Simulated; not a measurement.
# RbHgF3, r2SCAN: a self-consistent calculation at fixed positions

Program: an electronic-structure code (development build), plane waves with its own PAW datasets. The cell is strained, with displaced atoms. It was generated, and needn't be a real material.

## Input

Lengths are in Å, energies in eV and positions fractional. Keys for the starting density, mixing and convergence are left out.

```yaml
crystal:
  lattice:
    - [4.509686, 0.001633, 0.002553]
    - [0.001633, 4.508859, -0.000901]
    - [0.002553, -0.000901, 4.500384]
  atoms:
    - { symbol: Rb, position: [0.004878, 0.027802, 0.00222] }
    - { symbol: Hg, position: [0.472483, 0.514916, 0.545989] }
    - { symbol: F, position: [0.987694, 0.499217, 0.521433] }
    - { symbol: F, position: [0.461304, 0.05437, 0.511998] }
    - { symbol: F, position: [0.489908, 0.494285, 0.025994] }
kpoints:
  mp_grid: { grid: [4, 4, 4], shift: [0.0, 0.0, 0.5] }
magnetization:
  spin_polarized: false
scf:
  occupations: { method: methfessel_paxton, width: 0.1364 }
  lower_state_search: "off"
hamiltonian:
  pseudopotentials: { kind: paw }
  xc: r2scan
basis:
  ecutwfc: 500
```

## Result

- Free energy: -19536.9135 eV per cell, -3907.3827 eV per atom (its zero depends on the PAW datasets)
- Energy extrapolated to zero smearing: -19536.9135 eV per cell
- Valence electrons: 50
- k-points at the start of the run: 32
- Spin: not polarised

Electrons near each atom are the smooth valence density's integral over a sphere (radii in Å: Rb 1.40, Hg 1.40, F 0.96). The spheres may overlap, only waves up to 11 Å⁻¹ are summed, and the values aren't ionic charges.

| Atom | Electrons |
|---|---|
| Rb 1 | 7.44 |
| Hg 2 | 18.52 |
| F 3 | 6.70 |
| F 4 | 6.72 |
| F 5 | 6.71 |

Long-wave Fourier components of the smooth valence density, as the integral over the cell of the density times exp(-iG·r), in electrons:

| h k l | d, Å | Re | Im |
|---|---|---|---|
| 1 0 0 | 4.510 | -15.7 | -4.36 |
| 0 1 0 | 4.509 | -16.5 | -1.98 |
| 0 0 1 | 4.500 | -15.5 | 4.71 |
| 1 1 0 | 3.190 | 11.8 | 0.74 |
| 1 -1 0 | 3.187 | 12.3 | 0.69 |
| 1 0 1 | 3.187 | 11.7 | 0.13 |
| 0 1 -1 | 3.186 | 11.8 | 2.96 |
| 0 1 1 | 3.185 | 11.3 | -3.45 |
| 1 0 -1 | 3.184 | 10.5 | 5.05 |
| 1 1 1 | 2.603 | 7.61 | 0.13 |
| 1 -1 1 | 2.602 | 6.82 | 2.14 |
| 1 1 -1 | 2.602 | 7.92 | -2.30 |
| 1 -1 -1 | 2.600 | 7.90 | -0.20 |
| 2 0 0 | 2.255 | 24.3 | 6.40 |

This state isn't known to be the ground state.
